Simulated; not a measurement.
# Sr2Bi4, PBE: a self-consistent calculation at fixed positions

Program: an electronic-structure code (development build), plane waves with its own PAW datasets. The cell is a known structure type with other elements put in, then strained and with its atoms displaced. It was generated, and needn't be a real material.

## Input

Lengths are in Å, energies in eV and positions fractional. Keys for the starting density, mixing and convergence are left out.

```yaml
crystal:
  lattice:
    - [5.189655, -0.024503, -0.06805]
    - [-0.020622, 4.401018, -0.020667]
    - [-2.015314, -0.03489, 9.339347]
  atoms:
    - { symbol: Sr, position: [0.413059, 0.272185, 0.284455] }
    - { symbol: Sr, position: [0.596727, 0.75963, 0.70808] }
    - { symbol: Bi, position: [0.830581, 0.268562, 0.020096] }
    - { symbol: Bi, position: [0.194444, 0.747804, 0.980252] }
    - { symbol: Bi, position: [0.039215, 0.247226, 0.598961] }
    - { symbol: Bi, position: [0.96119, 0.712478, 0.390024] }
kpoints:
  mp_grid: { grid: [4, 4, 2], shift: [0.0, 0.5, 0.5] }
magnetization:
  spin_polarized: false
scf:
  occupations: { method: methfessel_paxton, width: 0.0101 }
  lower_state_search: "off"
hamiltonian:
  pseudopotentials: { kind: paw }
  xc: pbe
basis:
  ecutwfc: 420
```

## Result

- Free energy: -56677.6461 eV per cell, -9446.2744 eV per atom (its zero depends on the PAW datasets)
- Energy extrapolated to zero smearing: -56677.6462 eV per cell
- Valence electrons: 80
- k-points at the start of the run: 16
- Spin: not polarised

Electrons near each atom are the smooth valence density's integral over a sphere (radii in Å: Sr 1.40, Bi 1.40). The spheres may overlap, only waves up to 11 Å⁻¹ are summed, and the values aren't ionic charges.

| Atom | Electrons |
|---|---|
| Sr 1 | 8.02 |
| Sr 2 | 8.00 |
| Bi 3 | 12.88 |
| Bi 4 | 12.88 |
| Bi 5 | 12.95 |
| Bi 6 | 12.95 |

Long-wave Fourier components of the smooth valence density, as its integral over the cell times exp(-iG·r), in electrons:

| h k l | d, Å | Re | Im |
|---|---|---|---|
| 0 0 1 | 9.312 | 1.33 | -0.90 |
| 1 0 0 | 5.058 | 20.4 | -0.43 |
| 1 0 -1 | 4.932 | -4.01 | -0.35 |
| 0 0 2 | 4.656 | 15.2 | -0.22 |
| 0 1 0 | 4.401 | -4.29 | -0.19 |
| 1 0 1 | 4.079 | -6.09 | -1.25 |
| 0 1 -1 | 3.994 | 2.32 | -2.52 |
| 0 1 1 | 3.964 | -1.37 | 3.38 |
| 1 0 -2 | 3.886 | 18.9 | -1.38 |
| 1 -1 0 | 3.339 | -8.20 | 0.56 |
| 1 1 0 | 3.302 | 4.15 | -2.08 |
| 1 -1 -1 | 3.293 | -1.84 | -0.64 |
| 1 1 -1 | 3.274 | 3.90 | -1.45 |
| 0 1 -2 | 3.214 | 14.9 | 1.41 |

This state isn't known to be the ground state.
